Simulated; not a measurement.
# RbZn4As3, r2SCAN: a self-consistent calculation at fixed positions

Program: an electronic-structure code (development build), plane waves with its own PAW datasets. The cell is strained, with displaced atoms. It was generated, and needn't be a real material.

## Input

Lengths are in Å, energies in eV and positions fractional. Keys for the starting density, mixing and convergence are left out.

```yaml
crystal:
  lattice:
    - [4.167018, 0.020888, -0.006775]
    - [0.020888, 4.247146, -0.046689]
    - [-0.016819, -0.1159, 10.068007]
  atoms:
    - { symbol: Rb, position: [0.991107, 0.994713, 0.498736] }
    - { symbol: Zn, position: [0.066048, 0.427053, 0.170973] }
    - { symbol: Zn, position: [0.487775, 0.988027, 0.16025] }
    - { symbol: Zn, position: [0.983393, 0.475369, 0.825589] }
    - { symbol: Zn, position: [0.515476, 0.026315, 0.825786] }
    - { symbol: As, position: [0.472637, 0.477777, 0.313523] }
    - { symbol: As, position: [0.548195, 0.496402, 0.7089] }
    - { symbol: As, position: [0.035502, 0.962188, 0.984641] }
kpoints:
  mp_grid: { grid: [4, 4, 2], shift: [0.5, 0.0, 0.5] }
magnetization:
  spin_polarized: false
scf:
  occupations: { method: fermi_dirac, width: 0.0244 }
  lower_state_search: "off"
hamiltonian:
  pseudopotentials: { kind: paw }
  xc: r2scan
basis:
  ecutwfc: 500
```

## Result

- Free energy: -31176.3506 eV per cell, -3897.0438 eV per atom (its zero depends on the PAW datasets)
- Energy extrapolated to zero smearing: -31176.3506 eV per cell
- Valence electrons: 102
- k-points at the start of the run: 16
- Spin: not polarised

Electrons near each atom are the smooth valence density's integral over a sphere (radii in Å: Rb 1.40, Zn 1.40, As 1.40). The spheres may overlap, only waves up to 11 Å⁻¹ are summed, and the values aren't ionic charges.

| Atom | Electrons |
|---|---|
| Rb 1 | 7.47 |
| Zn 2 | 11.31 |
| Zn 3 | 11.15 |
| Zn 4 | 11.46 |
| Zn 5 | 11.35 |
| As 6 | 14.19 |
| As 7 | 14.42 |
| As 8 | 14.19 |

Long-wave Fourier components of the smooth valence density, as its integral over the cell times exp(-iG·r), in electrons:

| h k l | d, Å | Re | Im |
|---|---|---|---|
| 0 0 1 | 10.066 | 19.0 | 2.59 |
| 0 0 2 | 5.033 | -23.1 | 4.27 |
| 0 1 0 | 4.246 | -5.73 | -5.68 |
| 1 0 0 | 4.167 | -6.83 | -3.51 |
| 0 1 -1 | 3.944 | 16.4 | 0.42 |
| 0 1 1 | 3.881 | 12.5 | 0.11 |
| 1 0 -1 | 3.854 | 22.9 | -5.55 |
| 1 0 1 | 3.846 | 1.60 | -3.11 |
| 0 0 3 | 3.355 | -12.0 | -3.66 |
| 0 1 -2 | 3.282 | 32.1 | 8.91 |
| 1 0 -2 | 3.215 | 31.7 | -3.10 |
| 0 1 2 | 3.210 | 31.7 | 5.75 |
| 1 0 2 | 3.205 | 28.2 | -1.56 |
| 1 1 0 | 2.989 | 0.61 | -0.81 |

This state isn't known to be the ground state.
